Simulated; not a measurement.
# Er, a composed functional: a self-consistent calculation at fixed positions

Program: an electronic-structure code (development build), plane waves with its own PAW datasets. The cell is a known structure type with other elements put in, at an estimated volume. It was generated, and needn't be a real material.

## Input

Lengths are in Å, energies in eV and positions fractional. Keys for the starting density, mixing and convergence are left out.

```yaml
crystal:
  lattice:
    - [-2.209705, 2.209705, 2.209705]
    - [2.209705, -2.209705, 2.209705]
    - [2.209705, 2.209705, -2.209705]
  atoms:
    - { symbol: Er, position: [0.0, 0.0, 0.0] }
kpoints:
  mp_grid: { grid: [4, 4, 4], shift: [0, 0, 0] }
magnetization:
  spin_polarized: false
scf:
  occupations: { method: fermi_dirac }
hamiltonian:
  pseudopotentials: { kind: paw }
  xc: { exchange: pbe, correlation: pbe, exx: { coeff: 0.12 } }
basis:
  ecutwfc: 420
```

## Result

The hybrid ran on the mesh above. Its free energy and density were then corrected to a 6×6×6 mesh, by adding the change that a PBE run showed between the two meshes.

- Free energy: -12083.5039 eV per cell, -12083.5039 eV per atom (its zero depends on the PAW datasets)
- Valence electrons: 22
- Spin: not polarised

Electrons near each atom are the smooth valence density's integral over a sphere (radii in Å: Er 1.40). The spheres may overlap, only waves up to 11 Å⁻¹ are summed, and the values aren't ionic charges.

| Atom | Electrons |
|---|---|
| Er 1 | 19.94 |

Long-wave Fourier components of the smooth valence density, as its integral over the cell times exp(-iG·r), in electrons:

| h k l | d, Å | Re | Im |
|---|---|---|---|
| 0 0 1 | 3.125 | 15.0 | 0.00 |
| 0 1 0 | 3.125 | 15.0 | 0.00 |
| 0 1 -1 | 3.125 | 15.0 | 0.00 |
| 1 0 0 | 3.125 | 15.0 | 0.00 |
| 1 0 -1 | 3.125 | 15.0 | 0.00 |
| 1 -1 0 | 3.125 | 15.0 | 0.00 |
| 1 1 -1 | 2.210 | 11.6 | 0.00 |
| 1 -1 1 | 2.210 | 11.6 | 0.00 |
| 1 -1 -1 | 2.210 | 11.6 | 0.00 |
| 0 1 1 | 1.804 | 9.11 | 0.00 |
| 0 1 -2 | 1.804 | 9.14 | 0.00 |
| 0 2 -1 | 1.804 | 9.14 | 0.00 |
| 1 0 1 | 1.804 | 9.14 | 0.00 |
| 1 0 -2 | 1.804 | 9.18 | 0.00 |

A later search on this cell and these settings reached a lower state, so the state above isn't the ground state.
